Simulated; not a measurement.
# ScC, PBE: a self-consistent calculation at fixed positions

Program: an electronic-structure code (development build), plane waves with its own PAW datasets. The system is an isolated atom, molecule or cluster in a periodic box.

## Input

Lengths are in Å, energies in eV and positions fractional. Keys for the starting density, mixing and convergence are left out.

```yaml
crystal:
  lattice:
    - [10.042471, 0.0, 0.0]
    - [0.0, 12.642187, 0.0]
    - [0.0, 0.0, 11.453329]
  atoms:
    - { symbol: Sc, position: [0.771984, 0.973681, 0.649466] }
    - { symbol: C, position: [0.764906, 0.762453, 0.696862] }
kpoints:
  mp_grid: { grid: [1, 1, 1], shift: [0.0, 0.0, 0.0] }
magnetization:
  spin_polarized: false
scf:
  occupations: { method: fermi_dirac, width: 0.0798 }
  lower_state_search: "off"
hamiltonian:
  pseudopotentials: { kind: paw }
  xc: pbe
basis:
  ecutwfc: 420
```

## Result

- Free energy: -2376.2496 eV per cell, -1188.1248 eV per atom (its zero depends on the PAW datasets)
- Energy extrapolated to zero smearing: -2376.0882 eV per cell
- Valence electrons: 15
- k-points at the start of the run: 1
- Spin: not polarised

Electrons near each atom are the smooth valence density's integral over a sphere (radii in Å: Sc 1.40, C 1.06). The spheres may overlap, only waves up to 11 Å⁻¹ are summed, and the values aren't ionic charges.

| Atom | Electrons |
|---|---|
| Sc 1 | 9.22 |
| C 2 | 2.97 |

Long-wave Fourier components of the smooth valence density, as its integral over the cell times exp(-iG·r), in electrons:

| h k l | d, Å | Re | Im |
|---|---|---|---|
| 0 1 0 | 12.642 | 10.4 | 5.88 |
| 0 0 1 | 11.453 | -7.33 | 12.1 |
| 1 0 0 | 10.043 | 1.75 | 13.9 |
| 0 1 1 | 8.488 | -10.8 | 5.79 |
| 0 1 -1 | 8.488 | -0.68 | -10.3 |
| 1 1 0 | 7.863 | -4.14 | 10.3 |
| 1 -1 0 | 7.863 | 6.79 | 9.09 |
| 1 0 1 | 7.551 | -12.2 | -5.44 |
| 1 0 -1 | 7.551 | 10.4 | -8.24 |
| 1 1 1 | 6.483 | -6.68 | -9.31 |
| 1 1 -1 | 6.483 | 9.38 | -1.94 |
| 1 -1 1 | 6.483 | -9.88 | 0.59 |
| 1 -1 -1 | 6.483 | 4.19 | -10.9 |
| 0 2 0 | 6.321 | 4.86 | 3.63 |

This state isn't known to be the ground state.
